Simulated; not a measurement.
# PbCrO3, a composed functional: a self-consistent calculation at fixed positions

Program: an electronic-structure code (development build), plane waves with its own PAW datasets. The cell is a known structure type with other elements put in, at an estimated volume. It was generated, and needn't be a real material.

## Input

Lengths are in Å, energies in eV and positions fractional. Keys for the starting density, mixing and convergence are left out.

```yaml
crystal:
  lattice:
    - [3.90437218, 0.0, 0.0]
    - [0.0, 3.90437218, 0.0]
    - [0.0, 0.0, 4.08499819]
  atoms:
    - { symbol: Pb, position: [0.0, 0.0, 0.0], spin: 0.0 }
    - { symbol: Cr, position: [0.5, 0.5, 0.5325], spin: 3.0 }
    - { symbol: O, position: [0.5, 0.5, 0.096], spin: 0.0 }
    - { symbol: O, position: [0.5, 0.0, 0.596], spin: 0.0 }
    - { symbol: O, position: [0.0, 0.5, 0.596], spin: 0.0 }
kpoints:
  mp_grid: { grid: [3, 3, 3], shift: [0, 0, 0] }
magnetization:
  spin_polarized: true
scf:
  occupations: { method: methfessel_paxton, width: 0.0189 }
hamiltonian:
  pseudopotentials: { kind: paw }
  xc: { preset: r2scan0, exx: 0.077 }
basis:
  ecutwfc: 500
```

## Result

The hybrid ran on the mesh above. Its free energy and density were then corrected to a 5×5×5 mesh, by adding the change that an r2SCAN run showed between the two meshes.

- Free energy: -17008.0610 eV per cell, -3401.6122 eV per atom (its zero depends on the PAW datasets)
- Valence electrons: 46
- Spin: collinear
- Total spin moment of the cell: about 2.0 μB

Electrons near each atom are the smooth valence density's integral over a sphere (radii in Å: Pb 1.40, Cr 1.40, O 0.95). The spheres may overlap, only waves up to 11 Å⁻¹ are summed, and the values aren't ionic charges. The spin moments are the program's own, from other spheres that don't overlap.

| Atom | Electrons | Spin moment, μB |
|---|---|---|
| Pb 1 | 11.78 | -0.01 |
| Cr 2 | 14.17 | 1.69 |
| O 3 | 5.69 | -0.09 |
| O 4 | 5.70 | -0.01 |
| O 5 | 5.70 | -0.01 |

Long-wave Fourier components of the smooth valence density, as the integral over the cell of the density times exp(-iG·r), in electrons:

| h k l | d, Å | Re | Im |
|---|---|---|---|
| 0 0 1 | 4.085 | -5.34 | 5.06 |
| 0 1 0 | 3.904 | -6.35 | 0.00 |
| 1 0 0 | 3.904 | -6.35 | 0.00 |
| 0 1 1 | 2.822 | 12.1 | 0.68 |
| 0 1 -1 | 2.822 | 12.1 | -0.68 |
| 1 0 1 | 2.822 | 12.1 | 0.68 |
| 1 0 -1 | 2.822 | 12.1 | -0.68 |
| 1 1 0 | 2.761 | 11.1 | 0.00 |
| 1 -1 0 | 2.761 | 11.2 | 0.00 |
| 1 1 1 | 2.287 | 6.88 | -4.66 |
| 1 1 -1 | 2.287 | 6.88 | 4.66 |
| 1 -1 1 | 2.287 | 6.88 | -4.66 |
| 1 -1 -1 | 2.287 | 6.88 | 4.66 |
| 0 0 2 | 2.042 | 14.0 | -11.5 |

This state isn't known to be the ground state. The atoms' spin moments are those before the correction to the finer mesh. A hybrid can settle in a wrong state on a partly filled d or f shell, so these values are doubtful.
